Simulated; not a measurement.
# Pr2Se6Yb2, r2SCAN +U: a self-consistent calculation at fixed positions

Program: an electronic-structure code (development build), plane waves with its own PAW datasets. The cell is a slab in vacuum. It was generated, and needn't be a real material.

## Input

Lengths are in Å, energies in eV and positions fractional. Keys for the starting density, mixing and convergence are left out.

```yaml
crystal:
  lattice:
    - [9.840732, 0.0, 0.0]
    - [0.045931, -6.766723, 0.0]
    - [0.0, 0.0, 15.686057]
  atoms:
    - { symbol: Pr, position: [0.752155, 0.560806, 0.06518] }
    - { symbol: Pr, position: [0.25444, 0.62895, 0.18079] }
    - { symbol: Se, position: [0.935122, 0.443178, 0.208171] }
    - { symbol: Se, position: [0.423287, 0.740266, 0.033287] }
    - { symbol: Se, position: [0.050979, 0.740746, 0.039772] }
    - { symbol: Se, position: [0.559871, 0.435252, 0.200993] }
    - { symbol: Yb, position: [0.999639, 0.091317, 0.124594] }
    - { symbol: Yb, position: [0.504807, 0.084894, 0.116893] }
    - { symbol: Se, position: [0.750516, 0.919688, 0.142215] }
    - { symbol: Se, position: [0.24901, 0.257228, 0.103069] }
kpoints:
  mp_grid: { grid: [2, 3, 1], shift: [0.5, 0.5, 0.0] }
magnetization:
  spin_polarized: false
scf:
  occupations: { method: gaussian, width: 0.0164 }
hamiltonian:
  pseudopotentials: { kind: paw }
  xc: r2scan
  hubbard:
    projectors: all-electron-ortho-atomic
    sites:
      - { species: Pr, l: f, u_eff: 4.22 }
      - { species: Yb, l: f, u_eff: 6.11 }
basis:
  ecutwfc: 500
```

## Result

- Free energy: -74383.6598 eV per cell, -7438.3660 eV per atom (its zero depends on the PAW datasets)
- Energy extrapolated to zero smearing: -74383.6598 eV per cell
- Valence electrons: 170
- k-points at the start of the run: 3
- Spin: not polarised

Electrons near each atom are the smooth valence density's integral over a sphere (radii in Å: Pr 1.40, Se 1.40, Yb 1.40). The spheres may overlap, only waves up to 11 Å⁻¹ are summed, and the values aren't ionic charges.

| Atom | Electrons |
|---|---|
| Pr 1 | 10.31 |
| Pr 2 | 10.26 |
| Se 3 | 14.95 |
| Se 4 | 14.95 |
| Se 5 | 14.95 |
| Se 6 | 14.98 |
| Yb 7 | 22.14 |
| Yb 8 | 22.14 |
| Se 9 | 15.17 |
| Se 10 | 15.12 |

Eigenvalues of the Hubbard occupation matrices (for one spin):

- Pr 1 4f: 0.01 0.01 0.01 0.01 0.02 0.03 1.00
- Pr 2 4f: 0.01 0.01 0.01 0.01 0.02 0.03 1.00
- Yb 7 4f: 0.95 0.99 1.00 1.00 1.00 1.00 1.00
- Yb 8 4f: 0.95 0.99 1.00 1.00 1.00 1.00 1.00

Long-wave Fourier components of the smooth valence density, as its integral over the cell times exp(-iG·r), in electrons:

| h k l | d, Å | Re | Im |
|---|---|---|---|
| 0 0 1 | 15.686 | 113 | -108 |
| 1 0 0 | 9.841 | 0.78 | 0.52 |
| 1 0 1 | 8.336 | 5.95 | -6.65 |
| 1 0 -1 | 8.336 | -6.91 | -3.79 |
| 0 0 2 | 7.843 | 5.34 | -120 |
| 0 1 0 | 6.767 | 3.06 | -0.47 |
| 0 1 1 | 6.213 | -1.54 | 10.7 |
| 0 1 -1 | 6.213 | 27.9 | 6.55 |
| 1 0 2 | 6.133 | -0.30 | -14.1 |
| 1 0 -2 | 6.133 | -3.57 | -13.3 |
| 1 1 0 | 5.593 | -3.05 | 2.78 |
| 1 -1 0 | 5.558 | 2.18 | 1.53 |
| 1 1 1 | 5.269 | -0.75 | 4.93 |
| 1 1 -1 | 5.269 | -7.82 | -0.24 |

This state isn't known to be the ground state.
